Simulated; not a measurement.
# N5Ta4, a composed functional: a self-consistent calculation at fixed positions

Program: an electronic-structure code (development build), plane waves with its own PAW datasets. The cell is a known structure type with other elements put in, at an estimated volume. It was generated, and needn't be a real material.

## Input

Lengths are in Å, energies in eV and positions fractional. Keys for the starting density, mixing and convergence are left out.

```yaml
crystal:
  lattice:
    - [0.0, 0.0, 4.351287]
    - [3.479106, -3.479106, 2.175643]
    - [3.479106, 3.479106, -2.175643]
  atoms:
    - { symbol: "N", position: [0.5, 0.0, 0.0] }
    - { symbol: "N", position: [0.3, 0.8, 0.4] }
    - { symbol: "N", position: [0.1, 0.6, 0.8] }
    - { symbol: "N", position: [0.7, 0.2, 0.6] }
    - { symbol: "N", position: [0.9, 0.4, 0.2] }
    - { symbol: Ta, position: [0.2, 0.2, 0.6] }
    - { symbol: Ta, position: [0.4, 0.4, 0.2] }
    - { symbol: Ta, position: [0.8, 0.8, 0.4] }
    - { symbol: Ta, position: [0.6, 0.6, 0.8] }
kpoints:
  mp_grid: { grid: [3, 2, 2], shift: [0, 0, 0] }
magnetization:
  spin_polarized: false
scf:
  occupations: { method: fermi_dirac }
hamiltonian:
  pseudopotentials: { kind: paw }
  xc:
    exchange: pbe
    correlation: pbe
    exx: { coeff: 0.156, omega: 0.255 }
basis:
  ecutwfc: 420
```

## Result

The hybrid ran on the mesh above. Its free energy and density were then corrected to a 5×4×4 mesh, by adding the change that a PBE run showed between the two meshes.

- Free energy: -41658.9241 eV per cell, -4628.7693 eV per atom (its zero depends on the PAW datasets)
- Valence electrons: 77
- k-points at the start of the run: 8
- Spin: not polarised

Electrons near each atom are the smooth valence density's integral over a sphere (radii in Å: N 1.02, Ta 1.40). The spheres may overlap, only waves up to 11 Å⁻¹ are summed, and the values aren't ionic charges.

| Atom | Electrons |
|---|---|
| N 1 | 4.90 |
| N 2 | 5.05 |
| N 3 | 5.05 |
| N 4 | 5.05 |
| N 5 | 5.05 |
| Ta 6 | 11.47 |
| Ta 7 | 11.47 |
| Ta 8 | 11.47 |
| Ta 9 | 11.47 |

Long-wave Fourier components of the smooth valence density, as its integral over the cell times exp(-iG·r), in electrons:

| h k l | d, Å | Re | Im |
|---|---|---|---|
| 0 0 1 | 4.920 | -9.57 | 0.00 |
| 0 1 0 | 4.920 | -9.57 | 0.00 |
| 1 1 -1 | 3.689 | -7.90 | 0.00 |
| 1 0 0 | 3.689 | -7.90 | 0.00 |
| 1 0 -1 | 3.689 | -7.90 | 0.00 |
| 1 1 0 | 3.689 | -7.90 | 0.00 |
| 0 1 -1 | 3.479 | -7.45 | 0.00 |
| 0 1 1 | 3.479 | -7.45 | 0.00 |
| 1 0 -2 | 2.531 | 6.25 | 0.00 |
| 1 1 -2 | 2.531 | -5.12 | 0.00 |
| 1 2 -1 | 2.531 | 6.25 | 0.00 |
| 1 0 1 | 2.531 | -5.11 | 0.00 |
| 1 1 1 | 2.531 | 6.24 | 0.00 |
| 1 2 0 | 2.531 | -5.12 | 0.00 |

This state isn't known to be the ground state.
